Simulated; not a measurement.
# Mg4Zn8, r2SCAN: a self-consistent calculation at fixed positions

Program: an electronic-structure code (development build), plane waves with its own PAW datasets. The cell is strained, with displaced atoms. It was generated, and needn't be a real material.

## Input

Lengths are in Å, energies in eV and positions fractional. Keys for the starting density, mixing and convergence are left out.

```yaml
crystal:
  lattice:
    - [2.611396, 4.484724, 0.094375]
    - [-2.706319, 4.539528, -0.043216]
    - [0.226557, 0.048635, 8.912414]
  atoms:
    - { symbol: Mg, position: [0.227263, 0.42332, 0.085145] }
    - { symbol: Mg, position: [0.685614, 0.640971, 0.582775] }
    - { symbol: Mg, position: [0.384557, 0.305083, 0.454848] }
    - { symbol: Mg, position: [0.641, 0.657549, 0.938096] }
    - { symbol: Zn, position: [0.968846, 0.977492, 0.965492] }
    - { symbol: Zn, position: [0.05483, 0.001138, 0.479414] }
    - { symbol: Zn, position: [0.363061, 0.761399, 0.29774] }
    - { symbol: Zn, position: [0.153484, 0.221497, 0.729754] }
    - { symbol: Zn, position: [0.783361, 0.347958, 0.244551] }
    - { symbol: Zn, position: [0.687277, 0.139236, 0.737837] }
    - { symbol: Zn, position: [0.847293, 0.818514, 0.225527] }
    - { symbol: Zn, position: [0.163692, 0.650148, 0.735968] }
kpoints:
  mp_grid: { grid: [4, 4, 2], shift: [0.0, 0.5, 0.5] }
magnetization:
  spin_polarized: false
scf:
  occupations: { method: fermi_dirac }
  lower_state_search: "off"
hamiltonian:
  pseudopotentials: { kind: paw }
  xc: r2scan
basis:
  ecutwfc: 500
```

## Result

- Free energy: -34310.5855 eV per cell, -2859.2155 eV per atom (its zero depends on the PAW datasets)
- Energy extrapolated to zero smearing: -34310.5295 eV per cell
- Valence electrons: 136
- k-points at the start of the run: 16
- Spin: not polarised

Electrons near each atom are the smooth valence density's integral over a sphere (radii in Å: Mg 1.40, Zn 1.40). The spheres may overlap, only waves up to 11 Å⁻¹ are summed, and the values aren't ionic charges.

| Atom | Electrons |
|---|---|
| Mg 1 | 8.90 |
| Mg 2 | 8.86 |
| Mg 3 | 8.87 |
| Mg 4 | 8.80 |
| Zn 5 | 11.28 |
| Zn 6 | 11.45 |
| Zn 7 | 11.62 |
| Zn 8 | 11.39 |
| Zn 9 | 11.37 |
| Zn 10 | 11.37 |
| Zn 11 | 11.35 |
| Zn 12 | 11.42 |

Long-wave Fourier components of the smooth valence density, as its integral over the cell times exp(-iG·r), in electrons:

| h k l | d, Å | Re | Im |
|---|---|---|---|
| 0 0 1 | 8.903 | -5.14 | 2.28 |
| 0 1 0 | 4.620 | 1.60 | 4.60 |
| 1 0 0 | 4.535 | 14.4 | 1.76 |
| 1 1 0 | 4.511 | 15.2 | 4.35 |
| 0 0 2 | 4.452 | -17.7 | -1.22 |
| 0 1 -1 | 4.167 | -12.8 | 1.39 |
| 1 0 1 | 4.125 | 12.4 | 11.4 |
| 1 1 1 | 4.044 | -8.10 | 0.86 |
| 0 1 1 | 4.038 | 5.91 | 9.76 |
| 1 1 -1 | 4.005 | 2.77 | 12.2 |
| 1 0 -1 | 3.962 | 1.75 | 3.76 |
| 0 1 -2 | 3.269 | 9.36 | -9.56 |
| 1 0 2 | 3.259 | 1.95 | -10.4 |
| 1 1 2 | 3.188 | 6.51 | 8.76 |

This state isn't known to be the ground state.
